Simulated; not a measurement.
# Ge2YbRh2, PBE: a self-consistent calculation at fixed positions

Program: an electronic-structure code (development build), plane waves with its own PAW datasets. The cell is disordered. It was generated, and needn't be a real material.

## Input

Lengths are in Å, energies in eV and positions fractional. Keys for the starting density, mixing and convergence are left out.

```yaml
crystal:
  lattice:
    - [4.91689, -0.410337, 0.145242]
    - [0.059089, 4.372097, 0.294187]
    - [0.024138, -0.124864, 3.955242]
  atoms:
    - { symbol: Ge, position: [0.524347, 0.53826, 0.497357] }
    - { symbol: Ge, position: [0.290408, 0.532651, 0.013124] }
    - { symbol: Yb, position: [0.910875, 0.016394, 0.412215] }
    - { symbol: Rh, position: [0.803994, 0.522154, 0.98098] }
    - { symbol: Rh, position: [0.423617, 0.049114, 0.807465] }
kpoints:
  mp_grid: { grid: [4, 4, 5], shift: [0.0, 0.5, 0.0] }
magnetization:
  spin_polarized: false
scf:
  occupations: { method: fermi_dirac }
  lower_state_search: "off"
hamiltonian:
  pseudopotentials: { kind: paw }
  xc: pbe
basis:
  ecutwfc: 420
```

## Result

- Free energy: -35191.7228 eV per cell, -7038.3446 eV per atom (its zero depends on the PAW datasets)
- Energy extrapolated to zero smearing: -35191.6140 eV per cell
- Valence electrons: 86
- k-points at the start of the run: 40
- Spin: not polarised

Electrons near each atom are the smooth valence density's integral over a sphere (radii in Å: Ge 1.40, Yb 1.40, Rh 1.40). The spheres may overlap, only waves up to 11 Å⁻¹ are summed, and the values aren't ionic charges.

| Atom | Electrons |
|---|---|
| Ge 1 | 13.68 |
| Ge 2 | 13.66 |
| Yb 3 | 22.14 |
| Rh 4 | 16.60 |
| Rh 5 | 16.48 |

Long-wave Fourier components of the smooth valence density, as its integral over the cell times exp(-iG·r), in electrons:

| h k l | d, Å | Re | Im |
|---|---|---|---|
| 1 0 0 | 4.921 | -5.41 | 7.94 |
| 0 1 0 | 4.369 | -3.40 | 0.81 |
| 0 0 1 | 3.951 | 1.31 | 2.66 |
| 1 -1 0 | 3.385 | 13.9 | 2.09 |
| 1 1 0 | 3.161 | 12.5 | 0.75 |
| 1 0 1 | 3.144 | 2.94 | -26.0 |
| 1 0 -1 | 3.022 | -11.8 | 5.55 |
| 0 1 1 | 2.988 | -18.6 | 2.15 |
| 0 1 -1 | 2.876 | -22.4 | 0.72 |
| 1 -1 -1 | 2.573 | -35.2 | 1.52 |
| 1 -1 1 | 2.568 | -9.65 | -23.7 |
| 1 1 1 | 2.536 | -16.4 | -19.3 |
| 2 0 0 | 2.460 | 5.06 | 27.3 |
| 1 1 -1 | 2.406 | -27.7 | 12.8 |

This state isn't known to be the ground state.
